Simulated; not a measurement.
# S6PdTa2, PBEsol: a self-consistent calculation at fixed positions

Program: an electronic-structure code (development build), plane waves with its own PAW datasets. The cell is strained, with displaced atoms. It was generated, and needn't be a real material.

## Input

Lengths are in Å, energies in eV and positions fractional. Keys for the starting density, mixing and convergence are left out.

```yaml
crystal:
  lattice:
    - [0.033805, 3.335274, -0.034482]
    - [5.966947, -1.606748, 0.015263]
    - [-1.576811, 1.746091, -9.137384]
  atoms:
    - { symbol: S, position: [0.034984, 0.747537, 0.754171] }
    - { symbol: S, position: [0.992242, 0.261531, 0.257642] }
    - { symbol: Pd, position: [0.051534, 0.050216, 0.000421] }
    - { symbol: S, position: [0.734971, 0.665873, 0.153926] }
    - { symbol: S, position: [0.288937, 0.30474, 0.861052] }
    - { symbol: Ta, position: [0.363774, 0.937949, 0.29024] }
    - { symbol: Ta, position: [0.580305, 0.023131, 0.703818] }
    - { symbol: S, position: [0.294524, 0.245085, 0.52394] }
    - { symbol: S, position: [0.656957, 0.734576, 0.437497] }
kpoints:
  mp_grid: { grid: [6, 3, 2], shift: [0.5, 0.0, 0.5] }
magnetization:
  spin_polarized: false
scf:
  occupations: { method: fermi_dirac }
hamiltonian:
  pseudopotentials: { kind: paw }
  xc: pbesol
basis:
  ecutwfc: 420
```

## Result

- Free energy: -31833.6106 eV per cell, -3537.0678 eV per atom (its zero depends on the PAW datasets)
- Energy extrapolated to zero smearing: -31833.5810 eV per cell
- Valence electrons: 80
- k-points at the start of the run: 18
- Spin: not polarised

Electrons near each atom are the smooth valence density's integral over a sphere (radii in Å: S 1.32, Pd 1.40, Ta 1.40). The spheres may overlap, only waves up to 11 Å⁻¹ are summed, and the values aren't ionic charges.

| Atom | Electrons |
|---|---|
| S 1 | 5.39 |
| S 2 | 5.23 |
| Pd 3 | 17.31 |
| S 4 | 5.28 |
| S 5 | 5.50 |
| Ta 6 | 11.15 |
| Ta 7 | 11.23 |
| S 8 | 5.16 |
| S 9 | 5.28 |

Long-wave Fourier components of the smooth valence density, as its integral over the cell times exp(-iG·r), in electrons:

| h k l | d, Å | Re | Im |
|---|---|---|---|
| 0 0 1 | 9.119 | 6.70 | -1.75 |
| 0 1 0 | 5.894 | 30.4 | -2.87 |
| 0 1 -1 | 5.391 | 2.48 | -6.88 |
| 0 1 1 | 4.602 | 11.9 | -3.45 |
| 0 0 2 | 4.560 | -4.71 | 1.89 |
| 0 1 -2 | 3.950 | -0.23 | -6.93 |
| 0 1 2 | 3.339 | 1.24 | -7.18 |
| 1 0 0 | 3.194 | 3.04 | -6.60 |
| 1 -1 1 | 3.177 | 13.5 | -2.18 |
| 1 0 1 | 3.164 | 14.2 | -4.53 |
| 1 -1 0 | 3.106 | 8.72 | -1.19 |
| 0 0 3 | 3.040 | 13.2 | -0.19 |
| 0 2 -1 | 2.957 | 5.89 | -8.61 |
| 0 2 0 | 2.947 | 6.60 | -5.05 |

This state isn't known to be the ground state.
